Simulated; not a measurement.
# Pa4, PBE with spin-orbit coupling: a self-consistent calculation at fixed positions

Program: an electronic-structure code (development build), plane waves with its own PAW datasets. The cell is strained, with displaced atoms. It was generated, and needn't be a real material.

## Input

Lengths are in Å, energies in eV and positions fractional. Keys for the starting density, mixing and convergence are left out.

```yaml
crystal:
  lattice:
    - [-4.015102, 0.017377, 3.320767]
    - [4.031697, -0.002079, 3.340924]
    - [-0.009728, 3.902849, 0.00929]
  atoms:
    - { symbol: Pa, position: [0.010478, 0.992584, 0.986209] }
    - { symbol: Pa, position: [0.004514, 0.489522, 0.5115] }
    - { symbol: Pa, position: [0.4834, 0.003162, 0.523159] }
    - { symbol: Pa, position: [0.496931, 0.489448, 0.015454] }
kpoints:
  mp_grid: { grid: [4, 4, 5], shift: [0.0, 0.0, 0.0] }
magnetization:
  noncollinear: true
  spin_orbit: true
scf:
  occupations: { method: fermi_dirac }
hamiltonian:
  pseudopotentials: { kind: paw_fr }
  xc: pbe
basis:
  ecutwfc: 420
```

## Result

- Free energy: -54906.8059 eV per cell, -13726.7015 eV per atom (its zero depends on the PAW datasets)
- Energy extrapolated to zero smearing: -54906.6326 eV per cell
- Valence electrons: 52
- k-points at the start of the run: 42
- Spin: spinor wavefunctions, with every site's spin moment under 0.01 μB

Electrons near each atom are the smooth valence density's integral over a sphere (radii in Å: Pa 1.40). The spheres may overlap, only waves up to 11 Å⁻¹ are summed, and the values aren't ionic charges.

| Atom | Electrons |
|---|---|
| Pa 1 | 9.92 |
| Pa 2 | 9.90 |
| Pa 3 | 9.92 |
| Pa 4 | 9.90 |

Long-wave Fourier components of the smooth valence density, as its integral over the cell times exp(-iG·r), in electrons:

| h k l | d, Å | Re | Im |
|---|---|---|---|
| 0 1 0 | 5.144 | 0.03 | -0.97 |
| 1 0 0 | 5.119 | 0.03 | -1.99 |
| 1 -1 0 | 4.023 | 0.04 | -1.39 |
| 0 0 1 | 3.903 | 0.03 | 1.46 |
| 1 1 0 | 3.331 | 0.00 | -0.32 |
| 1 0 1 | 3.114 | 0.05 | 0.79 |
| 0 1 1 | 3.110 | 0.03 | 1.61 |
| 0 1 -1 | 3.108 | 0.05 | -0.97 |
| 1 0 -1 | 3.094 | -0.18 | -0.33 |
| 1 -1 1 | 2.808 | 16.3 | -1.46 |
| 1 -1 -1 | 2.795 | 15.9 | 0.39 |
| 0 2 0 | 2.572 | 13.3 | 1.06 |
| 2 0 0 | 2.559 | 13.1 | 0.19 |
| 1 1 1 | 2.539 | 12.9 | -0.13 |

This state isn't known to be the ground state.
